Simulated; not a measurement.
# SnTl2As2S6, PBEsol: a self-consistent calculation at fixed positions

Program: an electronic-structure code (development build), plane waves with its own PAW datasets. The cell is a slab in vacuum. It was generated, and needn't be a real material.

## Input

Lengths are in Å, energies in eV and positions fractional. Keys for the starting density, mixing and convergence are left out.

```yaml
crystal:
  lattice:
    - [6.65904, 0.0, 0.0]
    - [-3.523333, -5.872475, 0.0]
    - [0.0, 0.0, 23.13246494]
  atoms:
    - { symbol: Sn, position: [0.98154, 0.981412, 0.44228151] }
    - { symbol: Tl, position: [0.620955, 0.284762, 0.56148267] }
    - { symbol: Tl, position: [0.261721, 0.599013, 0.63350351] }
    - { symbol: As, position: [0.638367, 0.304774, 0.42015018] }
    - { symbol: As, position: [0.30502, 0.643756, 0.46481299] }
    - { symbol: S, position: [0.325867, 0.198981, 0.367835] }
    - { symbol: S, position: [0.8685, 0.658026, 0.3694959] }
    - { symbol: S, position: [0.790219, 0.123331, 0.36649649] }
    - { symbol: S, position: [0.62517, 0.751647, 0.5105804] }
    - { symbol: S, position: [0.088521, 0.295136, 0.51333048] }
    - { symbol: S, position: [0.167689, 0.832683, 0.51637815] }
kpoints:
  mp_grid: { grid: [3, 3, 1], shift: [0.5, 0.0, 0.0] }
magnetization:
  spin_polarized: false
scf:
  occupations: { method: fermi_dirac }
hamiltonian:
  pseudopotentials: { kind: paw }
  xc: pbesol
basis:
  ecutwfc: 420
```

## Result

- Free energy: -43477.0568 eV per cell, -3952.4597 eV per atom (its zero depends on the PAW datasets)
- Energy extrapolated to zero smearing: -43477.0068 eV per cell
- Valence electrons: 106
- k-points at the start of the run: 5
- Spin: not polarised

Electrons near each atom are the smooth valence density's integral over a sphere (radii in Å: Sn 1.40, Tl 1.40, As 1.40, S 1.32). The spheres may overlap, only waves up to 11 Å⁻¹ are summed, and the values aren't ionic charges.

| Atom | Electrons |
|---|---|
| Sn 1 | 12.23 |
| Tl 2 | 11.11 |
| Tl 3 | 11.09 |
| As 4 | 14.10 |
| As 5 | 14.16 |
| S 6 | 5.26 |
| S 7 | 5.14 |
| S 8 | 5.16 |
| S 9 | 5.39 |
| S 10 | 5.28 |
| S 11 | 5.29 |

Long-wave Fourier components of the smooth valence density, as its integral over the cell times exp(-iG·r), in electrons:

| h k l | d, Å | Re | Im |
|---|---|---|---|
| 0 0 1 | 23.133 | -90.6 | -12.8 |
| 0 0 2 | 11.566 | 53.7 | 20.7 |
| 0 0 3 | 7.711 | -15.8 | -21.7 |
| 1 -1 0 | 5.874 | -8.56 | -0.27 |
| 0 1 0 | 5.872 | -8.53 | -4.38 |
| 0 0 4 | 5.783 | -6.53 | 17.6 |
| 1 0 0 | 5.710 | -4.53 | -3.59 |
| 1 -1 1 | 5.693 | -2.50 | -6.72 |
| 1 -1 -1 | 5.693 | 15.9 | 7.26 |
| 0 1 1 | 5.692 | -0.79 | -5.79 |
| 0 1 -1 | 5.692 | 13.3 | 12.1 |
| 1 0 1 | 5.544 | 14.8 | -0.84 |
| 1 0 -1 | 5.544 | -6.74 | 6.58 |
| 1 -1 2 | 5.237 | 8.93 | 10.5 |

This state isn't known to be the ground state.
